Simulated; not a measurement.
# Ga, r2SCAN: a self-consistent calculation at fixed positions

Program: an electronic-structure code (development build), plane waves with its own PAW datasets. The system is an isolated atom, molecule or cluster in a periodic box.

## Input

Lengths are in Å, energies in eV and positions fractional. Keys for the starting density, mixing and convergence are left out.

```yaml
crystal:
  lattice:
    - [10.513205, 0.0, 0.0]
    - [0.0, 11.254973, 0.0]
    - [0.0, 0.0, 10.870404]
  atoms:
    - { symbol: Ga, position: [0.06655, 0.082764, 0.690223] }
kpoints:
  mp_grid: { grid: [1, 1, 1], shift: [0.0, 0.0, 0.0] }
magnetization:
  spin_polarized: false
scf:
  occupations: { method: fermi_dirac }
  lower_state_search: "off"
hamiltonian:
  pseudopotentials: { kind: paw }
  xc: r2scan
basis:
  ecutwfc: 500
```

## Result

- Free energy: -3787.1388 eV per cell, -3787.1388 eV per atom (its zero depends on the PAW datasets)
- Energy extrapolated to zero smearing: -3787.0037 eV per cell
- Valence electrons: 13
- k-points at the start of the run: 1
- Spin: not polarised

Electrons near each atom are the smooth valence density's integral over a sphere (radii in Å: Ga 1.40). The spheres may overlap, only waves up to 11 Å⁻¹ are summed, and the values aren't ionic charges.

| Atom | Electrons |
|---|---|
| Ga 1 | 11.48 |

Long-wave Fourier components of the smooth valence density, as its integral over the cell times exp(-iG·r), in electrons:

| h k l | d, Å | Re | Im |
|---|---|---|---|
| 0 1 0 | 11.255 | 10.9 | -6.22 |
| 0 0 1 | 10.870 | -4.58 | 11.6 |
| 1 0 0 | 10.513 | 11.4 | -5.06 |
| 0 1 1 | 7.819 | 1.74 | 11.9 |
| 0 1 -1 | 7.819 | -9.42 | -7.54 |
| 1 1 0 | 7.683 | 7.12 | -9.71 |
| 1 -1 0 | 7.683 | 12.0 | 1.22 |
| 1 0 1 | 7.557 | 0.51 | 12.0 |
| 1 0 -1 | 7.557 | -8.57 | -8.42 |
| 1 1 1 | 6.274 | 6.21 | 9.85 |
| 1 1 -1 | 6.274 | -11.3 | -2.96 |
| 1 -1 1 | 6.274 | -5.35 | 10.3 |
| 1 -1 -1 | 6.274 | -3.15 | -11.2 |
| 0 2 0 | 5.628 | 5.75 | -9.80 |

This state isn't known to be the ground state.
